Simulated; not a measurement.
# S4K2Cr2Ge, r2SCAN: a self-consistent calculation at fixed positions

Program: an electronic-structure code (development build), plane waves with its own PAW datasets. The cell is a crystal's, with a point defect. It was generated, and needn't be a real material.

## Input

Lengths are in Å, energies in eV and positions fractional. Keys for the starting density, mixing and convergence are left out.

```yaml
crystal:
  lattice:
    - [5.459802, 3.057601, -0.008717]
    - [-1.938692, 3.263296, 0.063201]
    - [-0.010723, -2.039446, 7.173074]
  atoms:
    - { symbol: S, position: [0.126358, 0.402905, 0.852707] }
    - { symbol: S, position: [0.622147, 0.92988, 0.813951] }
    - { symbol: S, position: [0.345741, 0.104453, 0.174702] }
    - { symbol: S, position: [0.847312, 0.593874, 0.154751] }
    - { symbol: K, position: [0.257658, 0.752284, 0.484008] }
    - { symbol: K, position: [0.738785, 0.236409, 0.495259] }
    - { symbol: Cr, position: [0.993955, 0.014719, 0.004062], spin: 3.0 }
    - { symbol: Cr, position: [0.505852, 0.504722, 0.995586], spin: 3.0 }
    - { symbol: Ge, position: [0.783227, 0.332048, 0.905795] }
kpoints:
  mp_grid: { grid: [3, 5, 3], shift: [0.0, 0.5, 0.0] }
magnetization:
  spin_polarized: true
scf:
  occupations: { method: fermi_dirac }
hamiltonian:
  pseudopotentials: { kind: paw }
  xc: r2scan
basis:
  ecutwfc: 500
```

## Result

- Free energy: -17772.5658 eV per cell, -1974.7295 eV per atom (its zero depends on the PAW datasets)
- Energy extrapolated to zero smearing: -17772.5037 eV per cell
- Valence electrons: 84
- k-points at the start of the run: 23
- Spin: collinear
- Total spin moment of the cell: about -0.8 μB

Electrons near each atom are the smooth valence density's integral over a sphere (radii in Å: S 1.32, K 1.40, Cr 1.40, Ge 1.40). The spheres may overlap, only waves up to 11 Å⁻¹ are summed, and the values aren't ionic charges. The spin moments are the program's own, from other spheres that don't overlap.

| Atom | Electrons | Spin moment, μB |
|---|---|---|
| S 1 | 5.61 | -0.02 |
| S 2 | 6.25 | 0.00 |
| S 3 | 5.43 | 0.00 |
| S 4 | 6.04 | -0.01 |
| K 5 | 7.88 | 0.00 |
| K 6 | 7.88 | -0.01 |
| Cr 7 | 14.15 | 1.97 |
| Cr 8 | 13.90 | -2.52 |
| Ge 9 | 15.85 | -0.01 |

Long-wave Fourier components of the smooth valence density, as its integral over the cell times exp(-iG·r), in electrons:

| h k l | d, Å | Re | Im |
|---|---|---|---|
| 0 0 1 | 7.200 | 31.5 | 6.14 |
| 1 0 0 | 6.189 | 1.62 | 13.0 |
| 1 0 -1 | 5.072 | 11.6 | 9.72 |
| 1 0 1 | 4.389 | -3.74 | 10.5 |
| 0 1 0 | 3.699 | -4.58 | -10.9 |
| 0 1 -1 | 3.638 | -11.4 | -5.91 |
| 0 0 2 | 3.600 | 29.4 | 11.2 |
| 1 0 -2 | 3.329 | 9.20 | 3.34 |
| 1 -1 0 | 3.258 | -2.23 | -1.87 |
| 1 1 -1 | 3.160 | 8.99 | -11.0 |
| 1 -1 1 | 3.113 | 13.3 | -7.71 |
| 1 1 0 | 3.098 | 26.2 | -7.79 |
| 2 0 0 | 3.095 | -2.09 | 3.37 |
| 0 1 1 | 3.026 | -0.17 | -10.8 |

This state isn't known to be the ground state.
